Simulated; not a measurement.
# S4Al2Li2, r2SCAN: a self-consistent calculation at fixed positions

Program: an electronic-structure code (development build), plane waves with its own PAW datasets. The cell is a known structure type with other elements put in, at an estimated volume. It was generated, and needn't be a real material.

## Input

Lengths are in Å, energies in eV and positions fractional. Keys for the starting density, mixing and convergence are left out.

```yaml
crystal:
  lattice:
    - [0.0, 5.681164, 0.0]
    - [5.681164, 0.0, 0.0]
    - [2.840582, 2.840582, -5.228134]
  atoms:
    - { symbol: S, position: [0.375, 0.35577, 0.75] }
    - { symbol: S, position: [0.64423, 0.125, 0.25] }
    - { symbol: S, position: [0.875, 0.89423, 0.75] }
    - { symbol: S, position: [0.10577, 0.625, 0.25] }
    - { symbol: Al, position: [0.0, 0.0, 0.0] }
    - { symbol: Al, position: [0.75, 0.25, 0.5] }
    - { symbol: Li, position: [0.5, 0.5, 0.0] }
    - { symbol: Li, position: [0.25, 0.75, 0.5] }
kpoints:
  mp_grid: { grid: [4, 4, 4], shift: [0.0, 0.0, 0.0] }
magnetization:
  spin_polarized: false
scf:
  occupations: { method: fermi_dirac, width: 0.0101 }
  lower_state_search: "off"
hamiltonian:
  pseudopotentials: { kind: paw }
  xc: r2scan
basis:
  ecutwfc: 500
```

## Result

- Free energy: -5125.9081 eV per cell, -640.7385 eV per atom (its zero depends on the PAW datasets)
- Energy extrapolated to zero smearing: -5125.9081 eV per cell
- Valence electrons: 36
- k-points at the start of the run: 13
- Spin: not polarised

Electrons near each atom are the smooth valence density's integral over a sphere (radii in Å: S 1.32, Al 1.40, Li 1.40). The spheres may overlap, only waves up to 11 Å⁻¹ are summed, and the values aren't ionic charges.

| Atom | Electrons |
|---|---|
| S 1 | 5.44 |
| S 2 | 5.44 |
| S 3 | 5.44 |
| S 4 | 5.44 |
| Al 5 | 2.19 |
| Al 6 | 2.19 |
| Li 7 | 2.79 |
| Li 8 | 2.79 |

Long-wave Fourier components of the smooth valence density, as the integral over the cell of the density times exp(-iG·r), in electrons:

| h k l | d, Å | Re | Im |
|---|---|---|---|
| 0 1 0 | 4.992 | -0.07 | 0.07 |
| 0 1 1 | 4.992 | -0.07 | -0.07 |
| 1 0 0 | 4.992 | -0.07 | -0.07 |
| 1 0 1 | 4.992 | -0.07 | 0.07 |
| 1 1 0 | 3.185 | 4.82 | 11.8 |
| 1 1 2 | 3.185 | 4.82 | -11.8 |
| 1 -1 1 | 3.185 | 4.82 | 11.8 |
| 1 -1 -1 | 3.185 | 4.82 | -11.8 |
| 0 1 2 | 2.971 | -1.99 | 1.99 |
| 0 1 -1 | 2.971 | -1.99 | -1.99 |
| 1 0 2 | 2.971 | -1.99 | -1.99 |
| 1 0 -1 | 2.971 | -1.99 | 1.99 |
| 0 2 1 | 2.841 | -5.22 | 0.00 |
| 2 0 1 | 2.841 | -5.22 | 0.00 |

This state isn't known to be the ground state.
